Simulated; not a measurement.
# Be4Cu4, RPBE: a self-consistent calculation at fixed positions

Program: an electronic-structure code (development build), plane waves with its own PAW datasets. The cell is strained, with displaced atoms. It was generated, and needn't be a real material.

## Input

Lengths are in Å, energies in eV and positions fractional. Keys for the starting density, mixing and convergence are left out.

```yaml
crystal:
  lattice:
    - [2.680482, 2.720353, -2.624534]
    - [-2.712839, 2.79715, 2.668974]
    - [2.70794, 0.006042, 2.658034]
  atoms:
    - { symbol: Be, position: [0.02684, 0.992662, 0.001198] }
    - { symbol: Be, position: [0.50793, 0.531073, 0.020189] }
    - { symbol: Be, position: [0.758338, 0.245445, 0.524865] }
    - { symbol: Be, position: [0.281592, 0.747782, 0.500566] }
    - { symbol: Cu, position: [0.242674, 0.236645, 0.499795] }
    - { symbol: Cu, position: [0.728947, 0.734189, 0.501912] }
    - { symbol: Cu, position: [0.477401, 0.982862, 0.011153] }
    - { symbol: Cu, position: [0.999423, 0.485041, 0.973737] }
kpoints:
  mp_grid: { grid: [4, 4, 5], shift: [0.0, 0.5, 0.5] }
magnetization:
  spin_polarized: false
scf:
  occupations: { method: fermi_dirac }
  lower_state_search: "off"
hamiltonian:
  pseudopotentials: { kind: paw }
  xc: rpbe
basis:
  ecutwfc: 420
```

## Result

- Free energy: -26896.4432 eV per cell, -3362.0554 eV per atom (its zero depends on the PAW datasets)
- Energy extrapolated to zero smearing: -26896.4142 eV per cell
- Valence electrons: 84
- k-points at the start of the run: 40
- Spin: not polarised

Electrons near each atom are the smooth valence density's integral over a sphere (radii in Å: Be 1.31, Cu 1.40). The spheres may overlap, only waves up to 11 Å⁻¹ are summed, and the values aren't ionic charges.

| Atom | Electrons |
|---|---|
| Be 1 | 2.22 |
| Be 2 | 2.26 |
| Be 3 | 2.16 |
| Be 4 | 2.32 |
| Cu 5 | 18.99 |
| Cu 6 | 19.02 |
| Cu 7 | 19.07 |
| Cu 8 | 18.96 |

Long-wave Fourier components of the smooth valence density, as the integral over the cell of the density times exp(-iG·r), in electrons:

| h k l | d, Å | Re | Im |
|---|---|---|---|
| 0 1 0 | 4.498 | -0.25 | 0.51 |
| 1 0 0 | 4.413 | -1.46 | -2.57 |
| 0 0 1 | 3.794 | -0.25 | 1.70 |
| 1 -1 0 | 3.777 | 0.05 | 1.05 |
| 0 1 -1 | 2.912 | 0.11 | 3.67 |
| 1 0 1 | 2.897 | 0.87 | 1.49 |
| 0 1 1 | 2.888 | 0.62 | -2.94 |
| 1 0 -1 | 2.858 | 1.72 | -5.31 |
| 1 1 0 | 2.758 | -53.0 | -10.2 |
| 1 -1 1 | 2.702 | -53.5 | -0.67 |
| 1 -1 -1 | 2.652 | -52.6 | 1.92 |
| 1 -2 0 | 2.308 | 0.56 | -1.59 |
| 2 -1 0 | 2.274 | -2.08 | 2.98 |
| 0 2 0 | 2.249 | -0.11 | 0.37 |

This state isn't known to be the ground state.
